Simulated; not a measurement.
# O2Fe2Tl2, PBE: a self-consistent calculation at fixed positions

Program: an electronic-structure code (development build), plane waves with its own PAW datasets. The cell is a known structure type with other elements put in, at an estimated volume. It was generated, and needn't be a real material.

## Input

Lengths are in Å, energies in eV and positions fractional. Keys for the starting density, mixing and convergence are left out.

```yaml
crystal:
  lattice:
    - [-4.629481, 0.0, 0.0]
    - [0.0, 0.0, 5.369506]
    - [0.0, 4.659519, 2.684753]
  atoms:
    - { symbol: O, position: [0.75, 0.1337, 0.7342] }
    - { symbol: O, position: [0.25, 0.8679, 0.2658] }
    - { symbol: Fe, position: [0.75, 0.6725, 0.655] }
    - { symbol: Fe, position: [0.25, 0.3275, 0.345] }
    - { symbol: Tl, position: [0.0, 0.0062, 0.0] }
    - { symbol: Tl, position: [0.5, 0.0062, 0.0] }
kpoints:
  mp_grid: { grid: [4, 4, 4], shift: [0.5, 0.0, 0.0] }
magnetization:
  spin_polarized: false
scf:
  occupations: { method: cold, width: 0.2135 }
  lower_state_search: "off"
hamiltonian:
  pseudopotentials: { kind: paw }
  xc: pbe
basis:
  ecutwfc: 420
```

## Result

- Free energy: -32953.6842 eV per cell, -5492.2807 eV per atom (its zero depends on the PAW datasets)
- Energy extrapolated to zero smearing: -32953.6764 eV per cell
- Valence electrons: 70
- k-points at the start of the run: 14
- Spin: not polarised

Electrons near each atom are the smooth valence density's integral over a sphere (radii in Å: O 0.95, Fe 1.40, Tl 1.40). The spheres may overlap, only waves up to 11 Å⁻¹ are summed, and the values aren't ionic charges.

| Atom | Electrons |
|---|---|
| O 1 | 6.14 |
| O 2 | 6.14 |
| Fe 3 | 14.92 |
| Fe 4 | 14.92 |
| Tl 5 | 13.32 |
| Tl 6 | 13.32 |

Long-wave Fourier components of the smooth valence density, as its integral over the cell times exp(-iG·r), in electrons:

| h k l | d, Å | Re | Im |
|---|---|---|---|
| 0 0 1 | 4.660 | 2.72 | 0.00 |
| 0 1 0 | 4.652 | 13.3 | -0.79 |
| 0 1 1 | 4.652 | 13.3 | -0.79 |
| 1 0 1 | 3.284 | -28.9 | 0.00 |
| 1 0 -1 | 3.284 | 28.9 | 0.00 |
| 1 1 0 | 3.282 | -14.2 | -0.03 |
| 1 1 1 | 3.282 | 14.2 | 0.03 |
| 1 -1 0 | 3.282 | 14.2 | -0.03 |
| 1 -1 -1 | 3.282 | -14.2 | 0.03 |
| 0 1 2 | 2.689 | 26.6 | -0.44 |
| 0 1 -1 | 2.689 | 26.6 | -0.44 |
| 0 2 1 | 2.685 | 41.7 | -1.01 |
| 0 0 2 | 2.330 | -4.26 | 0.00 |
| 0 2 0 | 2.326 | -1.64 | -0.76 |

This state isn't known to be the ground state.
